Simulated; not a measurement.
# K2Sc2S4Zr2H4, r2SCAN: a self-consistent calculation at fixed positions

Program: an electronic-structure code (development build), plane waves with its own PAW datasets. The cell is a stack of two films. It was generated, and needn't be a real material.

## Input

Lengths are in Å, energies in eV and positions fractional. Keys for the starting density, mixing and convergence are left out.

```yaml
crystal:
  lattice:
    - [3.533093, 0.000501, 0.05674]
    - [-1.674097, 3.051181, 0.029501]
    - [0.347925, 0.392963, 21.406614]
  atoms:
    - { symbol: K, position: [0.035199, 0.532006, 0.305415] }
    - { symbol: K, position: [0.670832, 0.808146, 0.676122] }
    - { symbol: Sc, position: [0.725017, 0.85856, 0.127913] }
    - { symbol: Sc, position: [0.366407, 0.180968, 0.490784] }
    - { symbol: S, position: [0.345108, 0.206224, 0.198888] }
    - { symbol: S, position: [0.051387, 0.5205, 0.565377] }
    - { symbol: S, position: [0.992305, 0.491622, 0.060286] }
    - { symbol: S, position: [0.650339, 0.844117, 0.427096] }
    - { symbol: Zr, position: [0.960513, 0.850963, 0.80648] }
    - { symbol: Zr, position: [0.642113, 0.322476, 0.922911] }
    - { symbol: H, position: [0.336377, 0.560976, 0.785021] }
    - { symbol: H, position: [0.006609, 0.976653, 0.900015] }
    - { symbol: H, position: [0.616635, 0.251075, 0.834041] }
    - { symbol: H, position: [0.275531, 0.636711, 0.948246] }
kpoints:
  mp_grid: { grid: [6, 6, 1], shift: [0.0, 0.5, 0.5] }
magnetization:
  spin_polarized: false
scf:
  occupations: { method: fermi_dirac, width: 0.0147 }
  lower_state_search: "off"
hamiltonian:
  pseudopotentials: { kind: paw }
  xc: r2scan
basis:
  ecutwfc: 500
```

## Result

- Free energy: -19458.4471 eV per cell, -1389.8891 eV per atom (its zero depends on the PAW datasets)
- Energy extrapolated to zero smearing: -19458.4470 eV per cell
- Valence electrons: 92
- k-points at the start of the run: 18
- Spin: not polarised

Electrons near each atom are the smooth valence density's integral over a sphere (radii in Å: K 1.40, Sc 1.40, S 1.32, Zr 1.40, H 0.66). The spheres may overlap, only waves up to 11 Å⁻¹ are summed, and the values aren't ionic charges.

| Atom | Electrons |
|---|---|
| K 1 | 7.88 |
| K 2 | 7.92 |
| Sc 3 | 9.79 |
| Sc 4 | 9.80 |
| S 5 | 5.51 |
| S 6 | 5.46 |
| S 7 | 5.49 |
| S 8 | 5.57 |
| Zr 9 | 10.15 |
| Zr 10 | 10.03 |
| H 11 | 0.71 |
| H 12 | 0.74 |
| H 13 | 0.76 |
| H 14 | 0.70 |

Long-wave Fourier components of the smooth valence density, as its integral over the cell times exp(-iG·r), in electrons:

| h k l | d, Å | Re | Im |
|---|---|---|---|
| 0 0 1 | 21.387 | 3.35 | 2.38 |
| 0 0 2 | 10.694 | 2.90 | 1.81 |
| 0 0 3 | 7.129 | -16.5 | -1.35 |
| 0 0 4 | 5.347 | -3.31 | 1.45 |
| 0 0 5 | 4.277 | -14.0 | 1.42 |
| 0 0 6 | 3.565 | 5.03 | 14.2 |
| 1 0 0 | 3.095 | 1.29 | 9.55 |
| 1 0 1 | 3.083 | -1.83 | 9.36 |
| 0 0 7 | 3.055 | -7.82 | 3.97 |
| 0 1 0 | 3.050 | 0.65 | 4.54 |
| 1 0 -1 | 3.044 | 7.64 | 10.2 |
| 0 1 1 | 3.035 | -5.03 | 4.13 |
| 1 -1 0 | 3.017 | 4.14 | -4.62 |
| 1 0 2 | 3.010 | -5.22 | -0.67 |

This state isn't known to be the ground state.
